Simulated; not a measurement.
# Si4Cu4Lu4, PBE: a self-consistent calculation at fixed positions

Program: an electronic-structure code (development build), plane waves with its own PAW datasets. The cell is disordered. It was generated, and needn't be a real material.

## Input

Lengths are in Å, energies in eV and positions fractional. Keys for the starting density, mixing and convergence are left out.

```yaml
crystal:
  lattice:
    - [6.356223, -0.167355, 0.709298]
    - [-0.08327, 6.319479, 0.969584]
    - [0.07532, -0.786018, 5.627156]
  atoms:
    - { symbol: Si, position: [0.442083, 0.476709, 0.226656] }
    - { symbol: Si, position: [0.086974, 0.188073, 0.36943] }
    - { symbol: Si, position: [0.099066, 0.044374, 0.7332] }
    - { symbol: Si, position: [0.169946, 0.50339, 0.509578] }
    - { symbol: Cu, position: [0.439792, 0.167196, 0.449391] }
    - { symbol: Cu, position: [0.488281, 0.279284, 0.85351] }
    - { symbol: Cu, position: [0.722954, 0.667696, 0.033647] }
    - { symbol: Cu, position: [0.811929, 0.460376, 0.654892] }
    - { symbol: Lu, position: [0.503345, 0.751165, 0.577211] }
    - { symbol: Lu, position: [0.313751, 0.907338, 0.088654] }
    - { symbol: Lu, position: [0.105994, 0.468833, 0.990109] }
    - { symbol: Lu, position: [0.785721, 0.091191, 0.100985] }
kpoints:
  mp_grid: { grid: [3, 3, 3], shift: [0.0, 0.5, 0.5] }
magnetization:
  spin_polarized: false
scf:
  occupations: { method: fermi_dirac }
  lower_state_search: "off"
hamiltonian:
  pseudopotentials: { kind: paw }
  xc: pbe
basis:
  ecutwfc: 420
```

## Result

- Free energy: -87972.3005 eV per cell, -7331.0250 eV per atom (its zero depends on the PAW datasets)
- Energy extrapolated to zero smearing: -87972.1822 eV per cell
- Valence electrons: 192
- k-points at the start of the run: 14
- Spin: not polarised

Electrons near each atom are the smooth valence density's integral over a sphere (radii in Å: Si 1.40, Cu 1.40, Lu 1.40). The spheres may overlap, only waves up to 11 Å⁻¹ are summed, and the values aren't ionic charges.

| Atom | Electrons |
|---|---|
| Si 1 | 3.77 |
| Si 2 | 3.81 |
| Si 3 | 3.38 |
| Si 4 | 3.77 |
| Cu 5 | 18.80 |
| Cu 6 | 18.59 |
| Cu 7 | 18.59 |
| Cu 8 | 18.52 |
| Lu 9 | 22.91 |
| Lu 10 | 23.01 |
| Lu 11 | 23.07 |
| Lu 12 | 22.96 |

Long-wave Fourier components of the smooth valence density, as the integral over the cell of the density times exp(-iG·r), in electrons:

| h k l | d, Å | Re | Im |
|---|---|---|---|
| 0 1 0 | 6.392 | -6.57 | -7.51 |
| 1 0 0 | 6.345 | -35.4 | 6.73 |
| 0 0 1 | 5.636 | 35.6 | 4.31 |
| 1 -1 0 | 4.558 | -24.6 | -4.39 |
| 1 0 1 | 4.507 | 18.6 | -4.64 |
| 1 1 0 | 4.450 | -25.0 | -18.1 |
| 0 1 1 | 4.262 | 4.36 | -33.0 |
| 0 1 -1 | 4.194 | -3.20 | 33.3 |
| 1 0 -1 | 3.971 | 33.5 | 9.02 |
| 1 -1 1 | 3.690 | 6.63 | 11.9 |
| 1 1 1 | 3.676 | 9.00 | 13.8 |
| 1 -1 -1 | 3.413 | -19.4 | 5.15 |
| 1 1 -1 | 3.334 | -7.61 | 23.4 |
| 0 2 0 | 3.196 | -0.19 | -7.51 |

This state isn't known to be the ground state.
